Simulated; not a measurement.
# Zn6Nd2Pt3, revPBE: a self-consistent calculation at fixed positions

Program: an electronic-structure code (development build), plane waves with its own PAW datasets. The cell is a known structure type with other elements put in, at an estimated volume. It was generated, and needn't be a real material.

## Input

Lengths are in Å, energies in eV and positions fractional. Keys for the starting density, mixing and convergence are left out.

```yaml
crystal:
  lattice:
    - [7.46324, 0.0, 0.0]
    - [-3.73162, 6.463357, 0.0]
    - [0.0, 0.0, 3.988414]
  atoms:
    - { symbol: Zn, position: [0.1897, 0.0, 0.0] }
    - { symbol: Zn, position: [0.8103, 0.8103, 0.0] }
    - { symbol: Zn, position: [0.0, 0.1897, 0.0] }
    - { symbol: Nd, position: [0.3333, 0.6667, 0.0] }
    - { symbol: Nd, position: [0.6667, 0.3333, 0.0] }
    - { symbol: Pt, position: [0.3827, 0.0, 0.5] }
    - { symbol: Pt, position: [0.6173, 0.6173, 0.5] }
    - { symbol: Pt, position: [0.0, 0.3827, 0.5] }
    - { symbol: Zn, position: [0.7112, 0.0, 0.5] }
    - { symbol: Zn, position: [0.2888, 0.2888, 0.5] }
    - { symbol: Zn, position: [0.0, 0.7112, 0.5] }
kpoints:
  mp_grid: { grid: [3, 3, 5], shift: [0.0, 0.0, 0.5] }
magnetization:
  spin_polarized: false
scf:
  occupations: { method: fermi_dirac }
  lower_state_search: "off"
hamiltonian:
  pseudopotentials: { kind: paw }
  xc: revpbe
basis:
  ecutwfc: 420
```

## Result

- Free energy: -72214.8791 eV per cell, -6564.9890 eV per atom (its zero depends on the PAW datasets)
- Energy extrapolated to zero smearing: -72214.2747 eV per cell
- Valence electrons: 154
- k-points at the start of the run: 12
- Spin: not polarised

Electrons near each atom are the smooth valence density's integral over a sphere (radii in Å: Zn 1.40, Nd 1.40, Pt 1.40). The spheres may overlap, only waves up to 11 Å⁻¹ are summed, and the values aren't ionic charges.

| Atom | Electrons |
|---|---|
| Zn 1 | 11.67 |
| Zn 2 | 11.67 |
| Zn 3 | 11.67 |
| Nd 4 | 11.53 |
| Nd 5 | 11.53 |
| Pt 6 | 17.24 |
| Pt 7 | 17.24 |
| Pt 8 | 17.24 |
| Zn 9 | 11.51 |
| Zn 10 | 11.51 |
| Zn 11 | 11.51 |

Long-wave Fourier components of the smooth valence density, as its integral over the cell times exp(-iG·r), in electrons:

| h k l | d, Å | Re | Im |
|---|---|---|---|
| 1 0 0 | 6.463 | 5.44 | 0.00 |
| 0 1 0 | 6.463 | 5.44 | 0.00 |
| 1 -1 0 | 6.463 | 5.43 | 0.00 |
| 0 0 1 | 3.988 | -22.7 | 0.00 |
| 1 1 0 | 3.732 | -14.0 | -18.6 |
| 2 -1 0 | 3.732 | -14.0 | 18.6 |
| 1 -2 0 | 3.732 | -14.0 | -18.6 |
| 0 1 1 | 3.394 | 9.28 | 0.00 |
| 0 1 -1 | 3.394 | 9.28 | 0.00 |
| 1 0 1 | 3.394 | 9.28 | 0.00 |
| 1 0 -1 | 3.394 | 9.28 | 0.00 |
| 1 -1 1 | 3.394 | 9.27 | 0.00 |
| 1 -1 -1 | 3.394 | 9.27 | 0.00 |
| 2 0 0 | 3.232 | -3.87 | 0.00 |

This state isn't known to be the ground state.
